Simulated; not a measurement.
# Ga4Sc, revPBE with spin-orbit coupling: a self-consistent calculation at fixed positions

Program: an electronic-structure code (development build), plane waves with its own PAW datasets. The cell is a known structure type with other elements put in, at an estimated volume. It was generated, and needn't be a real material.

## Input

Lengths are in Å, energies in eV and positions fractional. Keys for the starting density, mixing and convergence are left out.

```yaml
crystal:
  lattice:
    - [0.0, 0.0, 3.991848]
    - [3.224992, -3.224992, 1.995924]
    - [3.224992, 3.224992, -1.995924]
  atoms:
    - { symbol: Ga, position: [0.4, 0.8, 0.6] }
    - { symbol: Ga, position: [0.2, 0.4, 0.8] }
    - { symbol: Ga, position: [0.6, 0.2, 0.4] }
    - { symbol: Ga, position: [0.8, 0.6, 0.2] }
    - { symbol: Sc, position: [0.0, 0.0, 0.0] }
kpoints:
  mp_grid: { grid: [5, 4, 4], shift: [0.0, 0.5, 0.5] }
magnetization:
  noncollinear: true
  spin_orbit: true
scf:
  occupations: { method: fermi_dirac }
hamiltonian:
  pseudopotentials: { kind: paw_fr }
  xc: revpbe
basis:
  ecutwfc: 420
```

## Result

- Free energy: -17288.3027 eV per cell, -3457.6605 eV per atom (its zero depends on the PAW datasets)
- Energy extrapolated to zero smearing: -17288.2680 eV per cell
- Valence electrons: 63
- k-points at the start of the run: 40
- Spin: spinor wavefunctions, with every site's spin moment under 0.01 μB

Electrons near each atom are the smooth valence density's integral over a sphere (radii in Å: Ga 1.40, Sc 1.40). The spheres may overlap, only waves up to 11 Å⁻¹ are summed, and the values aren't ionic charges.

| Atom | Electrons |
|---|---|
| Ga 1 | 11.96 |
| Ga 2 | 11.96 |
| Ga 3 | 11.96 |
| Ga 4 | 11.96 |
| Sc 5 | 9.60 |

Long-wave Fourier components of the smooth valence density, as its integral over the cell times exp(-iG·r), in electrons:

| h k l | d, Å | Re | Im |
|---|---|---|---|
| 0 0 1 | 4.561 | -2.44 | 0.00 |
| 0 1 0 | 4.561 | -2.45 | 0.00 |
| 1 0 0 | 3.394 | -2.70 | 0.00 |
| 1 0 -1 | 3.394 | -2.69 | 0.00 |
| 1 1 0 | 3.394 | -2.69 | 0.00 |
| 1 1 -1 | 3.394 | -2.70 | 0.00 |
| 0 1 -1 | 3.225 | -2.73 | 0.00 |
| 0 1 1 | 3.225 | -2.72 | 0.00 |
| 1 0 -2 | 2.338 | -2.87 | 0.00 |
| 1 1 -2 | 2.338 | 36.0 | 0.00 |
| 1 0 1 | 2.338 | 36.0 | 0.00 |
| 1 1 1 | 2.338 | -2.86 | 0.00 |
| 1 2 0 | 2.338 | 36.0 | 0.00 |
| 1 2 -1 | 2.338 | -2.86 | 0.00 |

This state isn't known to be the ground state.
